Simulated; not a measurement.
# Au2N2Pr4Si2As2Ta2, PBE: a self-consistent calculation at fixed positions

Program: an electronic-structure code (development build), plane waves with its own PAW datasets. The cell is a stack of two films. It was generated, and needn't be a real material.

## Input

Lengths are in Å, energies in eV and positions fractional. Keys for the starting density, mixing and convergence are left out.

```yaml
crystal:
  lattice:
    - [8.839359, -0.001349, -0.003342]
    - [0.372489, -3.63452, 0.00145]
    - [-0.003586, -0.004148, 9.482121]
  atoms:
    - { symbol: Au, position: [0.349946, 0.274364, 0.480853] }
    - { symbol: Au, position: [0.51269, 0.253561, 0.161379] }
    - { symbol: "N", position: [0.82857, 0.052504, 0.473655] }
    - { symbol: "N", position: [0.015354, 0.443358, 0.165558] }
    - { symbol: Pr, position: [0.98484, 0.457922, 0.469329] }
    - { symbol: Pr, position: [0.854984, 0.999693, 0.15459] }
    - { symbol: Pr, position: [0.630288, 0.653453, 0.479418] }
    - { symbol: Pr, position: [0.238956, 0.808422, 0.159746] }
    - { symbol: Si, position: [0.019872, 0.386363, 0.752902] }
    - { symbol: Si, position: [0.020982, 0.901739, 0.902592] }
    - { symbol: As, position: [0.637048, 0.369004, 0.902479] }
    - { symbol: As, position: [0.423501, 0.881072, 0.748795] }
    - { symbol: Ta, position: [0.27597, 0.35469, 0.910474] }
    - { symbol: Ta, position: [0.764119, 0.878299, 0.736022] }
kpoints:
  mp_grid: { grid: [2, 5, 2], shift: [0.0, 0.0, 0.0] }
magnetization:
  spin_polarized: false
scf:
  occupations: { method: fermi_dirac }
  lower_state_search: "off"
hamiltonian:
  pseudopotentials: { kind: paw }
  xc: pbe
basis:
  ecutwfc: 420
```

## Result

- Free energy: -85655.4845 eV per cell, -6118.2489 eV per atom (its zero depends on the PAW datasets)
- Energy extrapolated to zero smearing: -85654.7104 eV per cell
- Valence electrons: 164
- k-points at the start of the run: 12
- Spin: not polarised

Electrons near each atom are the smooth valence density's integral over a sphere (radii in Å: Au 1.40, N 1.02, Pr 1.40, Si 1.40, As 1.40, Ta 1.40). The spheres may overlap, only waves up to 11 Å⁻¹ are summed, and the values aren't ionic charges.

| Atom | Electrons |
|---|---|
| Au 1 | 17.75 |
| Au 2 | 17.81 |
| N 3 | 4.83 |
| N 4 | 4.72 |
| Pr 5 | 10.68 |
| Pr 6 | 10.58 |
| Pr 7 | 10.55 |
| Pr 8 | 10.53 |
| Si 9 | 3.64 |
| Si 10 | 3.58 |
| As 11 | 14.05 |
| As 12 | 13.96 |
| Ta 13 | 11.10 |
| Ta 14 | 11.09 |

Long-wave Fourier components of the smooth valence density, as its integral over the cell times exp(-iG·r), in electrons:

| h k l | d, Å | Re | Im |
|---|---|---|---|
| 0 0 1 | 9.482 | 2.76 | 0.69 |
| 1 0 0 | 8.793 | -25.6 | 1.28 |
| 1 0 -1 | 6.450 | 1.05 | 6.56 |
| 1 0 1 | 6.445 | -9.35 | -9.60 |
| 0 0 2 | 4.741 | 4.93 | -2.53 |
| 2 0 0 | 4.397 | 0.99 | 16.3 |
| 1 0 -2 | 4.175 | 3.03 | -2.49 |
| 1 0 2 | 4.172 | 3.39 | -6.67 |
| 2 0 -1 | 3.990 | -1.22 | -4.41 |
| 2 0 1 | 3.987 | -2.92 | -28.6 |
| 0 1 0 | 3.635 | -2.13 | -20.5 |
| 1 1 0 | 3.487 | -8.84 | 19.0 |
| 0 1 1 | 3.395 | -10.5 | -1.82 |
| 0 1 -1 | 3.393 | 14.9 | -8.59 |

This state isn't known to be the ground state.
